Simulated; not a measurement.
# O8Na6Sb2, PBE: a self-consistent calculation at fixed positions

Program: an electronic-structure code (development build), plane waves with its own PAW datasets. The cell matches entry 1525240 of the Crystallography Open Database, at 1.016 times its volume per atom.

## Input

Lengths are in Å, energies in eV and positions fractional. Keys for the starting density, mixing and convergence are left out.

```yaml
crystal:
  lattice:
    - [5.825831, 0.0, 0.0]
    - [0.0, 6.630087, 0.0]
    - [-1.809225, 0.0, 5.137568]
  atoms:
    - { symbol: O, position: [0.232, 0.342, 0.471] }
    - { symbol: O, position: [0.768, 0.342, 0.029] }
    - { symbol: O, position: [0.768, 0.658, 0.529] }
    - { symbol: O, position: [0.232, 0.658, 0.971] }
    - { symbol: Na, position: [0.5, 0.394, 0.25] }
    - { symbol: Na, position: [0.5, 0.606, 0.75] }
    - { symbol: Sb, position: [0.0, 0.136, 0.25] }
    - { symbol: Sb, position: [0.0, 0.864, 0.75] }
    - { symbol: O, position: [0.203, 0.103, 0.0] }
    - { symbol: O, position: [0.797, 0.103, 0.5] }
    - { symbol: O, position: [0.797, 0.897, 0.0] }
    - { symbol: O, position: [0.203, 0.897, 0.5] }
    - { symbol: Na, position: [0.5, 0.874, 0.25] }
    - { symbol: Na, position: [0.5, 0.126, 0.75] }
    - { symbol: Na, position: [0.0, 0.619, 0.25] }
    - { symbol: Na, position: [0.0, 0.381, 0.75] }
kpoints:
  mp_grid: { grid: [4, 3, 4], shift: [0.5, 0.5, 0.0] }
magnetization:
  spin_polarized: false
scf:
  occupations: { method: fermi_dirac }
  lower_state_search: "off"
hamiltonian:
  pseudopotentials: { kind: paw }
  xc: pbe
basis:
  ecutwfc: 420
```

## Result

- Free energy: -26432.9457 eV per cell, -1652.0591 eV per atom (its zero depends on the PAW datasets)
- Energy extrapolated to zero smearing: -26432.9457 eV per cell
- Valence electrons: 132
- k-points at the start of the run: 16
- Spin: not polarised

Electrons near each atom are the smooth valence density's integral over a sphere (radii in Å: O 0.95, Na 1.40, Sb 1.40). The spheres may overlap, only waves up to 11 Å⁻¹ are summed, and the values aren't ionic charges.

| Atom | Electrons |
|---|---|
| O 1 | 5.67 |
| O 2 | 5.67 |
| O 3 | 5.67 |
| O 4 | 5.67 |
| Na 5 | 8.41 |
| Na 6 | 8.41 |
| Sb 7 | 13.48 |
| Sb 8 | 13.48 |
| O 9 | 5.67 |
| O 10 | 5.67 |
| O 11 | 5.67 |
| O 12 | 5.67 |
| Na 13 | 8.52 |
| Na 14 | 8.52 |
| Na 15 | 8.56 |
| Na 16 | 8.56 |

Long-wave Fourier components of the smooth valence density, as its integral over the cell times exp(-iG·r), in electrons:

| h k l | d, Å | Re | Im |
|---|---|---|---|
| 0 1 0 | 6.630 | 9.13 | 0.00 |
| 1 0 0 | 5.495 | 17.6 | 0.00 |
| 1 1 0 | 4.231 | 7.97 | 0.00 |
| 1 -1 0 | 4.231 | 7.97 | 0.00 |
| 0 1 1 | 4.061 | -7.66 | 0.00 |
| 0 1 -1 | 4.061 | 7.66 | 0.00 |
| 1 1 -1 | 3.774 | 12.4 | 0.00 |
| 1 -1 -1 | 3.774 | -12.4 | 0.00 |
| 0 2 0 | 3.315 | -1.12 | 0.00 |
| 1 1 1 | 2.920 | -0.82 | 0.00 |
| 1 -1 1 | 2.920 | 0.82 | 0.00 |
| 1 2 0 | 2.838 | -3.56 | 0.00 |
| 1 -2 0 | 2.838 | -3.56 | 0.00 |
| 0 2 1 | 2.785 | -0.70 | 0.00 |

This state isn't known to be the ground state.
